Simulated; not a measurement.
# YRu2Si2, PBE: a self-consistent calculation at fixed positions

Program: an electronic-structure code (development build), plane waves with its own PAW datasets. The cell is a crystal's, with a point defect. It was generated, and needn't be a real material.

## Input

Lengths are in Å, energies in eV and positions fractional. Keys for the starting density, mixing and convergence are left out.

```yaml
crystal:
  lattice:
    - [-0.091977, 4.280419, -0.043813]
    - [4.243377, -0.091977, -0.038605]
    - [2.119998, 2.144496, -4.933842]
  atoms:
    - { symbol: "Y", position: [0.026342, 0.993814, 0.994712] }
    - { symbol: Ru, position: [0.768215, 0.245826, 0.51696] }
    - { symbol: Si, position: [0.221211, 0.700555, 0.486652] }
    - { symbol: Si, position: [0.358803, 0.33702, 0.2764] }
    - { symbol: Ru, position: [0.658036, 0.651558, 0.720929] }
kpoints:
  mp_grid: { grid: [5, 5, 4], shift: [0.0, 0.5, 0.5] }
magnetization:
  spin_polarized: false
scf:
  occupations: { method: fermi_dirac }
  lower_state_search: "off"
hamiltonian:
  pseudopotentials: { kind: paw }
  xc: pbe
basis:
  ecutwfc: 420
```

## Result

- Free energy: -16878.7333 eV per cell, -3375.7467 eV per atom (its zero depends on the PAW datasets)
- Energy extrapolated to zero smearing: -16878.6625 eV per cell
- Valence electrons: 51
- k-points at the start of the run: 50
- Spin: not polarised

Electrons near each atom are the smooth valence density's integral over a sphere (radii in Å: Y 1.40, Ru 1.40, Si 1.40). The spheres may overlap, only waves up to 11 Å⁻¹ are summed, and the values aren't ionic charges.

| Atom | Electrons |
|---|---|
| Y 1 | 8.79 |
| Ru 2 | 15.58 |
| Si 3 | 3.85 |
| Si 4 | 3.73 |
| Ru 5 | 15.56 |

Long-wave Fourier components of the smooth valence density, as its integral over the cell times exp(-iG·r), in electrons:

| h k l | d, Å | Re | Im |
|---|---|---|---|
| 0 0 1 | 4.891 | -10.4 | 11.9 |
| 1 0 1 | 3.949 | -6.25 | -17.3 |
| 0 1 1 | 3.917 | -1.21 | 3.25 |
| 1 0 0 | 3.889 | 0.76 | 17.0 |
| 0 1 0 | 3.864 | -1.35 | -1.73 |
| 1 -1 0 | 3.079 | 5.32 | -0.10 |
| 1 1 1 | 2.948 | 5.17 | -0.85 |
| 1 0 2 | 2.620 | 14.7 | 2.30 |
| 0 1 2 | 2.609 | 9.99 | -11.4 |
| 1 -1 1 | 2.607 | 11.7 | 4.83 |
| 1 -1 -1 | 2.604 | 11.2 | -8.95 |
| 1 0 -1 | 2.567 | 12.1 | -5.61 |
| 0 1 -1 | 2.562 | 11.3 | 10.8 |
| 1 1 2 | 2.556 | 12.5 | 5.25 |

This state isn't known to be the ground state.
